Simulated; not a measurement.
# TmNP, r2SCAN: a self-consistent calculation at fixed positions

Program: an electronic-structure code (development build), plane waves with its own PAW datasets. The cell is a known structure type with other elements put in, then strained and with its atoms displaced. It was generated, and needn't be a real material.

## Input

Lengths are in Å, energies in eV and positions fractional. Keys for the starting density, mixing and convergence are left out.

```yaml
crystal:
  lattice:
    - [0.011605, 2.888272, 2.874107]
    - [2.852975, -0.011682, 2.897394]
    - [2.866836, 2.925421, -0.025544]
  atoms:
    - { symbol: Tm, position: [0.510117, 0.440622, 0.455146] }
    - { symbol: "N", position: [0.200763, 0.231593, 0.241437] }
    - { symbol: P, position: [0.999035, 0.008561, 0.951371] }
kpoints:
  mp_grid: { grid: [5, 5, 5], shift: [0.0, 0.5, 0.0] }
magnetization:
  spin_polarized: false
scf:
  occupations: { method: fermi_dirac }
  lower_state_search: standard
hamiltonian:
  pseudopotentials: { kind: paw }
  xc: r2scan
basis:
  ecutwfc: 500
```

## Result

- Free energy: -14066.1173 eV per cell, -4688.7058 eV per atom (its zero depends on the PAW datasets)
- Energy extrapolated to zero smearing: -14066.0006 eV per cell
- Valence electrons: 33
- k-points at the start of the run: 63
- Spin: not polarised

Electrons near each atom are the smooth valence density's integral over a sphere (radii in Å: Tm 1.40, N 1.02, P 1.39). The spheres may overlap, only waves up to 11 Å⁻¹ are summed, and the values aren't ionic charges.

| Atom | Electrons |
|---|---|
| Tm 1 | 20.98 |
| N 2 | 4.61 |
| P 3 | 4.38 |

Long-wave Fourier components of the smooth valence density, as its integral over the cell times exp(-iG·r), in electrons:

| h k l | d, Å | Re | Im |
|---|---|---|---|
| 0 0 1 | 3.364 | -13.8 | -7.70 |
| 0 1 0 | 3.342 | -13.0 | -9.90 |
| 1 1 1 | 3.325 | -13.4 | -5.51 |
| 1 0 0 | 3.307 | -13.4 | -2.38 |
| 1 0 1 | 2.912 | 13.6 | 2.67 |
| 1 1 0 | 2.898 | 13.3 | 3.23 |
| 0 1 1 | 2.854 | 10.4 | 9.17 |
| 0 1 -1 | 2.072 | 14.5 | 1.09 |
| 1 1 2 | 2.047 | 9.87 | 10.4 |
| 2 1 1 | 2.037 | 11.9 | 7.50 |
| 1 0 -1 | 2.034 | 13.3 | -3.52 |
| 1 2 1 | 2.033 | 8.77 | 10.9 |
| 1 -1 0 | 2.030 | 12.9 | -4.54 |
| 1 0 2 | 1.765 | -9.48 | -3.41 |

This state isn't known to be the ground state.
